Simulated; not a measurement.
# Rh2Cr4O8, PBE: a self-consistent calculation at fixed positions

Program: an electronic-structure code (development build), plane waves with its own PAW datasets. The cell is a known structure type with other elements put in, then strained and with its atoms displaced. It was generated, and needn't be a real material.

## Input

Lengths are in Å, energies in eV and positions fractional. Keys for the starting density, mixing and convergence are left out.

```yaml
crystal:
  lattice:
    - [-2.951283, 2.972725, 3.855994]
    - [2.950784, -2.933154, 3.82495]
    - [2.94568, 2.92755, -3.825337]
  atoms:
    - { symbol: Rh, position: [0.13313, 0.871203, 0.248507] }
    - { symbol: Rh, position: [0.863481, 0.116013, 0.746529] }
    - { symbol: Cr, position: [0.995837, 0.495602, 0.496979] }
    - { symbol: Cr, position: [0.50027, 0.494439, 0.500172] }
    - { symbol: Cr, position: [0.497644, 0.505109, 0.002665] }
    - { symbol: Cr, position: [0.494707, 0.991137, 0.990193] }
    - { symbol: O, position: [0.700132, 0.244927, 0.453578] }
    - { symbol: O, position: [0.240198, 0.278376, 0.526968] }
    - { symbol: O, position: [0.278883, 0.240428, 0.032318] }
    - { symbol: O, position: [0.260397, 0.716021, 0.972501] }
    - { symbol: O, position: [0.299473, 0.770715, 0.545281] }
    - { symbol: O, position: [0.749443, 0.290529, 0.034632] }
    - { symbol: O, position: [0.721122, 0.757261, 0.966607] }
    - { symbol: O, position: [0.753402, 0.724008, 0.46353] }
kpoints:
  mp_grid: { grid: [4, 4, 4], shift: [0.5, 0.0, 0.5] }
magnetization:
  spin_polarized: false
scf:
  occupations: { method: fermi_dirac }
  lower_state_search: "off"
hamiltonian:
  pseudopotentials: { kind: paw }
  xc: pbe
basis:
  ecutwfc: 420
```

## Result

- Free energy: -30850.4621 eV per cell, -2203.6044 eV per atom (its zero depends on the PAW datasets)
- Energy extrapolated to zero smearing: -30850.2102 eV per cell
- Valence electrons: 138
- k-points at the start of the run: 32
- Spin: not polarised

Electrons near each atom are the smooth valence density's integral over a sphere (radii in Å: Rh 1.40, Cr 1.40, O 0.95). The spheres may overlap, only waves up to 11 Å⁻¹ are summed, and the values aren't ionic charges.

| Atom | Electrons |
|---|---|
| Rh 1 | 16.96 |
| Rh 2 | 16.90 |
| Cr 3 | 14.42 |
| Cr 4 | 14.55 |
| Cr 5 | 14.62 |
| Cr 6 | 14.84 |
| O 7 | 5.81 |
| O 8 | 5.81 |
| O 9 | 5.79 |
| O 10 | 5.86 |
| O 11 | 5.83 |
| O 12 | 5.82 |
| O 13 | 5.80 |
| O 14 | 5.83 |

Long-wave Fourier components of the smooth valence density, as its integral over the cell times exp(-iG·r), in electrons:

| h k l | d, Å | Re | Im |
|---|---|---|---|
| 1 0 0 | 4.702 | -9.96 | -0.01 |
| 1 0 -1 | 4.677 | -6.97 | -0.18 |
| 0 1 0 | 4.677 | -6.16 | 1.08 |
| 0 1 -1 | 4.656 | 7.99 | 0.06 |
| 1 -1 0 | 4.175 | -1.05 | 0.22 |
| 0 0 1 | 4.167 | 0.03 | -0.23 |
| 1 1 -1 | 3.840 | 1.86 | -0.23 |
| 1 -1 1 | 2.950 | -23.0 | 0.89 |
| 1 -1 -1 | 2.948 | 22.7 | 0.80 |
| 2 0 -1 | 2.837 | 19.7 | 0.73 |
| 1 1 0 | 2.834 | 19.5 | -1.12 |
| 0 2 -1 | 2.816 | -19.6 | -3.43 |
| 1 1 -2 | 2.814 | -19.7 | 0.11 |
| 2 -1 0 | 2.504 | -25.3 | 0.19 |

This state isn't known to be the ground state.
